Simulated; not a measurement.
# SnTiPt, PBE: a self-consistent calculation at fixed positions

Program: an electronic-structure code (development build), plane waves with its own PAW datasets. The cell is strained, with displaced atoms. It was generated, and needn't be a real material.

## Input

Lengths are in Å, energies in eV and positions fractional. Keys for the starting density, mixing and convergence are left out.

```yaml
crystal:
  lattice:
    - [-0.002961, 3.046931, 3.068688]
    - [3.068904, 0.00725, 3.058477]
    - [3.059635, 3.02745, 0.016519]
  atoms:
    - { symbol: Sn, position: [0.481142, 0.480063, 0.569046] }
    - { symbol: Ti, position: [0.987134, 0.002079, 0.001208] }
    - { symbol: Pt, position: [0.255279, 0.235064, 0.254279] }
kpoints:
  mp_grid: { grid: [5, 5, 5], shift: [0.5, 0.5, 0.5] }
magnetization:
  spin_polarized: false
scf:
  occupations: { method: fermi_dirac }
  lower_state_search: "off"
hamiltonian:
  pseudopotentials: { kind: paw }
  xc: pbe
basis:
  ecutwfc: 420
```

## Result

- Free energy: -21048.7855 eV per cell, -7016.2618 eV per atom (its zero depends on the PAW datasets)
- Energy extrapolated to zero smearing: -21048.7844 eV per cell
- Valence electrons: 44
- k-points at the start of the run: 63
- Spin: not polarised

Electrons near each atom are the smooth valence density's integral over a sphere (radii in Å: Sn 1.40, Ti 1.40, Pt 1.40). The spheres may overlap, only waves up to 11 Å⁻¹ are summed, and the values aren't ionic charges.

| Atom | Electrons |
|---|---|
| Sn 1 | 12.64 |
| Ti 2 | 10.96 |
| Pt 3 | 17.41 |

Long-wave Fourier components of the smooth valence density, as the integral over the cell of the density times exp(-iG·r), in electrons:

| h k l | d, Å | Re | Im |
|---|---|---|---|
| 1 0 0 | 3.536 | -1.49 | -12.8 |
| 1 1 1 | 3.531 | -1.38 | 14.7 |
| 0 1 0 | 3.520 | 0.14 | -13.6 |
| 0 0 1 | 3.506 | -0.55 | -8.52 |
| 0 1 1 | 3.066 | 4.25 | -3.42 |
| 1 1 0 | 3.055 | 4.37 | 1.83 |
| 1 0 1 | 3.034 | 4.18 | -1.35 |
| 1 2 1 | 2.166 | 18.2 | 0.79 |
| 2 1 1 | 2.162 | 18.2 | 0.33 |
| 1 0 -1 | 2.162 | 17.3 | 3.42 |
| 1 -1 0 | 2.161 | 18.1 | -0.45 |
| 1 1 2 | 2.152 | 17.0 | -3.00 |
| 0 1 -1 | 2.143 | 17.1 | 3.82 |
| 1 -1 -1 | 1.849 | 0.64 | 3.84 |

This state isn't known to be the ground state.
